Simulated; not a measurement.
# Si2Er2Al, PBE: a self-consistent calculation at fixed positions

Program: an electronic-structure code (development build), plane waves with its own PAW datasets. The cell matches entry 1526750 of the Crystallography Open Database, at 1.026 times its volume per atom.

## Input

Lengths are in Å, energies in eV and positions fractional. Keys for the starting density, mixing and convergence are left out.

```yaml
crystal:
  lattice:
    - [0.0, 0.0, 4.045569]
    - [4.301253, -2.884144, 2.022784]
    - [4.301253, 2.884144, -2.022784]
  atoms:
    - { symbol: Si, position: [0.79, 0.71, 0.29] }
    - { symbol: Si, position: [0.21, 0.29, 0.71] }
    - { symbol: Er, position: [0.5, 0.71218, 0.71218] }
    - { symbol: Er, position: [0.5, 0.28782, 0.28782] }
    - { symbol: Al, position: [0.0, 0.0, 0.0] }
kpoints:
  mp_grid: { grid: [5, 4, 4], shift: [0.0, 0.5, 0.5] }
magnetization:
  spin_polarized: false
scf:
  occupations: { method: fermi_dirac }
  lower_state_search: "off"
hamiltonian:
  pseudopotentials: { kind: paw }
  xc: pbe
basis:
  ecutwfc: 420
```

## Result

- Free energy: -25984.2055 eV per cell, -5196.8411 eV per atom (its zero depends on the PAW datasets)
- Energy extrapolated to zero smearing: -25983.6504 eV per cell
- Valence electrons: 55
- k-points at the start of the run: 26
- Spin: not polarised

Electrons near each atom are the smooth valence density's integral over a sphere (radii in Å: Si 1.40, Er 1.40, Al 1.40). The spheres may overlap, only waves up to 11 Å⁻¹ are summed, and the values aren't ionic charges.

| Atom | Electrons |
|---|---|
| Si 1 | 3.47 |
| Si 2 | 3.47 |
| Er 3 | 20.05 |
| Er 4 | 20.05 |
| Al 5 | 2.13 |

Long-wave Fourier components of the smooth valence density, as its integral over the cell times exp(-iG·r), in electrons:

| h k l | d, Å | Re | Im |
|---|---|---|---|
| 0 0 1 | 4.791 | -8.21 | 0.00 |
| 0 1 0 | 4.791 | -8.21 | 0.00 |
| 0 1 1 | 4.301 | -25.4 | 0.00 |
| 1 0 -1 | 3.661 | 5.16 | 0.00 |
| 1 1 0 | 3.661 | 5.16 | 0.00 |
| 1 1 -1 | 3.312 | -29.4 | 0.00 |
| 1 0 0 | 3.312 | -29.4 | 0.00 |
| 0 1 -1 | 2.884 | 26.9 | 0.00 |
| 1 0 -2 | 2.624 | 24.0 | 0.00 |
| 1 2 0 | 2.624 | 24.0 | 0.00 |
| 1 1 1 | 2.624 | 24.0 | 0.00 |
| 1 -1 -1 | 2.624 | 24.0 | 0.00 |
| 0 1 2 | 2.568 | 16.8 | 0.00 |
| 0 2 1 | 2.568 | 16.8 | 0.00 |

This state isn't known to be the ground state.
